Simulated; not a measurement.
# Mg8Te8Se, a composed functional: a self-consistent calculation at fixed positions

Program: an electronic-structure code (development build), plane waves with its own PAW datasets. The cell is a crystal's, with a point defect. It was generated, and needn't be a real material.

## Input

Lengths are in Å, energies in eV and positions fractional. Keys for the starting density, mixing and convergence are left out.

```yaml
crystal:
  lattice:
    - [4.710707, 8.134378, -0.091844]
    - [-4.710816, 8.134441, -0.051702]
    - [-0.032548, -0.0672, 7.639324]
  atoms:
    - { symbol: Mg, position: [0.192908, 0.150382, 0.978047] }
    - { symbol: Mg, position: [0.132175, 0.663264, 0.020087] }
    - { symbol: Mg, position: [0.64092, 0.147668, 0.983287] }
    - { symbol: Mg, position: [0.667942, 0.66522, 0.999072] }
    - { symbol: Mg, position: [0.33438, 0.334706, 0.48389] }
    - { symbol: Mg, position: [0.341549, 0.83108, 0.470718] }
    - { symbol: Mg, position: [0.851792, 0.323586, 0.489706] }
    - { symbol: Mg, position: [0.853298, 0.82477, 0.528911] }
    - { symbol: Te, position: [0.196523, 0.157858, 0.363843] }
    - { symbol: Te, position: [0.162707, 0.677624, 0.403548] }
    - { symbol: Te, position: [0.65416, 0.161959, 0.408316] }
    - { symbol: Te, position: [0.626942, 0.720261, 0.394385] }
    - { symbol: Te, position: [0.33808, 0.368803, 0.895309] }
    - { symbol: Te, position: [0.332694, 0.842515, 0.867608] }
    - { symbol: Te, position: [0.832346, 0.341813, 0.893503] }
    - { symbol: Te, position: [0.809841, 0.854925, 0.861885] }
    - { symbol: Se, position: [0.976466, 0.539464, 0.653143] }
kpoints:
  mp_grid: { grid: [3, 3, 3], shift: [0.5, 0.5, 0.0] }
magnetization:
  spin_polarized: false
scf:
  occupations: { method: fermi_dirac }
  lower_state_search: "off"
hamiltonian:
  pseudopotentials: { kind: paw }
  xc: { exchange: { rpbe: 0.2, pbe: 0.8 }, correlation: pbe }
basis:
  ecutwfc: 420
```

## Result

- Free energy: -76728.6559 eV per cell, -4513.4503 eV per atom (its zero depends on the PAW datasets)
- Energy extrapolated to zero smearing: -76728.5219 eV per cell
- Valence electrons: 224
- k-points at the start of the run: 14
- Spin: not polarised

Electrons near each atom are the smooth valence density's integral over a sphere (radii in Å: Mg 1.40, Te 1.40, Se 1.40). The spheres may overlap, only waves up to 11 Å⁻¹ are summed, and the values aren't ionic charges.

| Atom | Electrons |
|---|---|
| Mg 1 | 8.80 |
| Mg 2 | 8.78 |
| Mg 3 | 8.91 |
| Mg 4 | 8.78 |
| Mg 5 | 8.87 |
| Mg 6 | 9.06 |
| Mg 7 | 8.64 |
| Mg 8 | 9.09 |
| Te 9 | 14.19 |
| Te 10 | 14.21 |
| Te 11 | 14.17 |
| Te 12 | 14.21 |
| Te 13 | 14.22 |
| Te 14 | 14.17 |
| Te 15 | 14.11 |
| Te 16 | 14.29 |
| Se 17 | 14.90 |

Long-wave Fourier components of the smooth valence density, as its integral over the cell times exp(-iG·r), in electrons:

| h k l | d, Å | Re | Im |
|---|---|---|---|
| 0 1 0 | 8.153 | -7.55 | 8.40 |
| 1 0 0 | 8.152 | 6.81 | -1.64 |
| 1 1 0 | 8.133 | -21.6 | 6.34 |
| 0 0 1 | 7.638 | -11.5 | 15.5 |
| 1 0 -1 | 5.620 | 3.57 | -13.1 |
| 1 1 -1 | 5.617 | 10.9 | 6.21 |
| 0 1 -1 | 5.578 | 7.47 | 5.24 |
| 0 1 1 | 5.570 | -1.92 | -18.3 |
| 1 0 1 | 5.529 | -17.1 | 14.3 |
| 1 1 1 | 5.520 | 1.60 | -11.3 |
| 1 -1 0 | 4.711 | -15.6 | -2.31 |
| 1 2 0 | 4.700 | 9.99 | -9.49 |
| 2 1 0 | 4.699 | -13.1 | 0.07 |
| 0 2 0 | 4.077 | -59.8 | 1.19 |

This state isn't known to be the ground state.
